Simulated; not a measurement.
# Ni4Ti4O12, PBE +U: a self-consistent calculation at fixed positions

Program: an electronic-structure code (development build), plane waves with its own PAW datasets. The cell is a known structure type with other elements put in, at an estimated volume. It was generated, and needn't be a real material.

## Input

Lengths are in Å, energies in eV and positions fractional. Keys for the starting density, mixing and convergence are left out.

```yaml
crystal:
  lattice:
    - [5.02297393, 8.70003984, 0.0]
    - [-2.51148697, 4.35001992, 0.0]
    - [-2.51148697, 1.450003, 4.63469313]
  atoms:
    - { symbol: Ni, position: [0.1777, 0.2892, 0.0662], spin: 2.0 }
    - { symbol: Ni, position: [0.6777, 0.2892, 0.0662], spin: 2.0 }
    - { symbol: Ni, position: [0.3223, 0.7108, 0.9338], spin: 2.0 }
    - { symbol: Ni, position: [0.8223, 0.7108, 0.9338], spin: 2.0 }
    - { symbol: Ti, position: [0.07319, 0.70724, 0.43914], spin: 1.0 }
    - { symbol: Ti, position: [0.57319, 0.70724, 0.43914], spin: 1.0 }
    - { symbol: Ti, position: [0.42681, 0.29276, 0.56086], spin: 1.0 }
    - { symbol: Ti, position: [0.92681, 0.29276, 0.56086], spin: 1.0 }
    - { symbol: O, position: [0.281105, 0.21617, 0.73506], spin: 0.0 }
    - { symbol: O, position: [0.781105, 0.21617, 0.73506], spin: 0.0 }
    - { symbol: O, position: [0.11081, 0.82715, 0.73506], spin: 0.0 }
    - { symbol: O, position: [0.61081, 0.82715, 0.73506], spin: 0.0 }
    - { symbol: O, position: [0.475615, 0.48656, 0.73506], spin: 0.0 }
    - { symbol: O, position: [0.975615, 0.48656, 0.73506], spin: 0.0 }
    - { symbol: O, position: [0.218895, 0.78383, 0.26494], spin: 0.0 }
    - { symbol: O, position: [0.718895, 0.78383, 0.26494], spin: 0.0 }
    - { symbol: O, position: [0.38919, 0.17285, 0.26494], spin: 0.0 }
    - { symbol: O, position: [0.88919, 0.17285, 0.26494], spin: 0.0 }
    - { symbol: O, position: [0.024385, 0.51344, 0.26494], spin: 0.0 }
    - { symbol: O, position: [0.524385, 0.51344, 0.26494], spin: 0.0 }
kpoints:
  mp_grid: { grid: [2, 5, 4], shift: [0.0, 0.5, 0.0] }
magnetization:
  spin_polarized: true
scf:
  occupations: { method: fermi_dirac }
hamiltonian:
  pseudopotentials: { kind: paw }
  xc: pbe
  hubbard:
    projectors: all-electron-ortho-atomic
    sites:
      - { species: Ni, l: d, u_eff: 4.87 }
      - { species: Ti, l: d, u_eff: 6.3 }
      - { species: O, l: p, u_eff: 3.8 }
basis:
  ecutwfc: 420
```

## Result

- Free energy: -40136.5831 eV per cell, -2006.8292 eV per atom (its zero depends on the PAW datasets)
- Energy extrapolated to zero smearing: -40136.5831 eV per cell
- Valence electrons: 192
- k-points at the start of the run: 22
- Spin: collinear
- Total spin moment of the cell: about 8.0 μB

Electrons near each atom are the smooth valence density's integral over a sphere (radii in Å: Ni 1.38, Ti 1.40, O 0.95). The spheres may overlap, only waves up to 11 Å⁻¹ are summed, and the values aren't ionic charges. The spin moments are the program's own, from other spheres that don't overlap.

| Atom | Electrons | Spin moment, μB |
|---|---|---|
| Ni 1 | 17.40 | 1.73 |
| Ni 2 | 17.40 | 1.73 |
| Ni 3 | 17.40 | 1.73 |
| Ni 4 | 17.40 | 1.73 |
| Ti 5 | 12.04 | 0.02 |
| Ti 6 | 12.04 | 0.02 |
| Ti 7 | 12.04 | 0.02 |
| Ti 8 | 12.04 | 0.02 |
| O 9 | 5.86 | 0.05 |
| O 10 | 5.86 | 0.05 |
| O 11 | 5.86 | 0.05 |
| O 12 | 5.86 | 0.05 |
| O 13 | 5.86 | 0.05 |
| O 14 | 5.86 | 0.05 |
| O 15 | 5.86 | 0.05 |
| O 16 | 5.86 | 0.05 |
| O 17 | 5.86 | 0.05 |
| O 18 | 5.86 | 0.05 |
| O 19 | 5.86 | 0.05 |
| O 20 | 5.86 | 0.05 |

Long-wave Fourier components of the smooth valence density, as its integral over the cell times exp(-iG·r), in electrons:

| h k l | d, Å | Re | Im |
|---|---|---|---|
| 0 0 1 | 4.635 | 17.0 | 0.00 |
| 0 1 1 | 4.152 | -11.9 | 0.00 |
| 2 0 0 | 4.152 | -11.9 | 0.00 |
| 2 1 0 | 4.152 | -11.9 | 0.00 |
| 0 1 0 | 3.688 | -29.2 | 0.00 |
| 2 0 -1 | 3.688 | -29.2 | 0.00 |
| 2 1 1 | 3.688 | -29.2 | 0.00 |
| 2 1 -1 | 2.716 | -62.4 | 0.00 |
| 0 1 2 | 2.716 | -62.4 | 0.00 |
| 2 0 1 | 2.716 | -62.4 | 0.00 |
| 2 -1 -1 | 2.511 | 50.1 | 0.00 |
| 2 2 1 | 2.511 | 50.1 | 0.00 |
| 4 1 0 | 2.511 | 50.1 | 0.00 |
| 2 0 -2 | 2.343 | 3.13 | 0.00 |

This state isn't known to be the ground state.
